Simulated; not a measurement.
# Ge12Ti12Y12, r2SCAN: a self-consistent calculation at fixed positions

Program: an electronic-structure code (development build), plane waves with its own PAW datasets. The cell is a slab in vacuum. It was generated, and needn't be a real material.

## Input

Lengths are in Å, energies in eV and positions fractional. Keys for the starting density, mixing and convergence are left out.

```yaml
crystal:
  lattice:
    - [4.085404, 0.0, 0.0]
    - [1.908527, -8.016972, 0.0]
    - [0.0, 0.0, 40.1598987]
  atoms:
    - { symbol: Ge, position: [0.09659, 0.838789, 0.27481317] }
    - { symbol: Ge, position: [0.051541, 0.987089, 0.37101569] }
    - { symbol: Ge, position: [0.978193, 0.13595, 0.46991494] }
    - { symbol: Ge, position: [0.930526, 0.284319, 0.56950174] }
    - { symbol: Ge, position: [0.878969, 0.442384, 0.67004091] }
    - { symbol: Ge, position: [0.827386, 0.592686, 0.76738127] }
    - { symbol: Ge, position: [0.833127, 0.349423, 0.24554347] }
    - { symbol: Ge, position: [0.773948, 0.491721, 0.34763736] }
    - { symbol: Ge, position: [0.737077, 0.643954, 0.4438449] }
    - { symbol: Ge, position: [0.686335, 0.792159, 0.54304155] }
    - { symbol: Ge, position: [0.615382, 0.9473, 0.64103521] }
    - { symbol: Ge, position: [0.581488, 0.096553, 0.73951341] }
    - { symbol: Ti, position: [0.486163, 0.083715, 0.26072636] }
    - { symbol: Ti, position: [0.430019, 0.242718, 0.35973003] }
    - { symbol: Ti, position: [0.35599, 0.39146, 0.45710799] }
    - { symbol: Ti, position: [0.304692, 0.537941, 0.55574826] }
    - { symbol: Ti, position: [0.23331, 0.695666, 0.65439521] }
    - { symbol: Ti, position: [0.187421, 0.837785, 0.75375478] }
    - { symbol: Ti, position: [0.999107, 0.007329, 0.21165392] }
    - { symbol: Ti, position: [0.931724, 0.157141, 0.31002352] }
    - { symbol: Ti, position: [0.892081, 0.324981, 0.4070907] }
    - { symbol: Ti, position: [0.824542, 0.462841, 0.50716705] }
    - { symbol: Ti, position: [0.783638, 0.62013, 0.60631108] }
    - { symbol: Ti, position: [0.719283, 0.768897, 0.70606329] }
    - { symbol: "Y", position: [0.279176, 0.473666, 0.29343797] }
    - { symbol: "Y", position: [0.232991, 0.632762, 0.39196629] }
    - { symbol: "Y", position: [0.173782, 0.774379, 0.49092987] }
    - { symbol: "Y", position: [0.120584, 0.930285, 0.5883496] }
    - { symbol: "Y", position: [0.062239, 0.080955, 0.68712437] }
    - { symbol: "Y", position: [0.00768, 0.230987, 0.78834608] }
    - { symbol: "Y", position: [0.643278, 0.70268, 0.22718768] }
    - { symbol: "Y", position: [0.599621, 0.853933, 0.32471601] }
    - { symbol: "Y", position: [0.524141, 0.008432, 0.42542477] }
    - { symbol: "Y", position: [0.483993, 0.15461, 0.52187124] }
    - { symbol: "Y", position: [0.441245, 0.319171, 0.62221994] }
    - { symbol: "Y", position: [0.375297, 0.461446, 0.72106822] }
kpoints:
  mp_grid: { grid: [5, 3, 1], shift: [0.0, 0.0, 0.0] }
magnetization:
  spin_polarized: false
scf:
  occupations: { method: fermi_dirac }
  lower_state_search: "off"
hamiltonian:
  pseudopotentials: { kind: paw }
  xc: r2scan
efield:
  axis: 3
  dipole_correction: true
basis:
  ecutwfc: 500
```

## Result

- Free energy: -128020.9721 eV per cell, -3556.1381 eV per atom (its zero depends on the PAW datasets)
- Energy extrapolated to zero smearing: -128020.1387 eV per cell
- Valence electrons: 444
- k-points at the start of the run: 8
- Spin: not polarised

Electrons near each atom are the smooth valence density's integral over a sphere (radii in Å: Ge 1.40, Ti 1.40, Y 1.40). The spheres may overlap, only waves up to 11 Å⁻¹ are summed, and the values aren't ionic charges.

| Atom | Electrons |
|---|---|
| Ge 1 | 13.14 |
| Ge 2 | 13.11 |
| Ge 3 | 13.15 |
| Ge 4 | 13.13 |
| Ge 5 | 13.15 |
| Ge 6 | 12.93 |
| Ge 7 | 12.93 |
| Ge 8 | 13.15 |
| Ge 9 | 13.13 |
| Ge 10 | 13.13 |
| Ge 11 | 13.11 |
| Ge 12 | 13.04 |
| Ti 13 | 10.70 |
| Ti 14 | 10.73 |
| Ti 15 | 10.71 |
| Ti 16 | 10.71 |
| Ti 17 | 10.71 |
| Ti 18 | 10.58 |
| Ti 19 | 10.53 |
| Ti 20 | 10.72 |
| Ti 21 | 10.75 |
| Ti 22 | 10.72 |
| Ti 23 | 10.72 |
| Ti 24 | 10.72 |
| Y 25 | 8.85 |
| Y 26 | 8.88 |
| Y 27 | 8.87 |
| Y 28 | 8.86 |
| Y 29 | 8.86 |
| Y 30 | 8.74 |
| Y 31 | 8.78 |
| Y 32 | 8.90 |
| Y 33 | 8.87 |
| Y 34 | 8.88 |
| Y 35 | 8.88 |
| Y 36 | 8.88 |

Long-wave Fourier components of the smooth valence density, as the integral over the cell of the density times exp(-iG·r), in electrons:

| h k l | d, Å | Re | Im |
|---|---|---|---|
| 0 0 1 | 40.160 | -228 | -1.72 |
| 0 0 2 | 20.080 | -64.7 | 0.35 |
| 0 0 3 | 13.387 | 50.6 | -0.13 |
| 0 0 4 | 10.040 | 53.1 | 1.18 |
| 0 0 5 | 8.032 | -5.42 | 0.49 |
| 0 1 0 | 8.017 | -3.85 | -1.74 |
| 0 1 1 | 7.862 | -3.16 | -12.8 |
| 0 1 -1 | 7.862 | 34.9 | 19.6 |
| 0 1 2 | 7.446 | -0.04 | -5.05 |
| 0 1 -2 | 7.446 | -46.4 | -7.76 |
| 0 1 3 | 6.878 | -0.16 | 11.5 |
| 0 1 -3 | 6.878 | 10.5 | -3.12 |
| 0 0 6 | 6.693 | -38.6 | -1.90 |
| 0 1 4 | 6.265 | 0.48 | 6.88 |

This state isn't known to be the ground state.
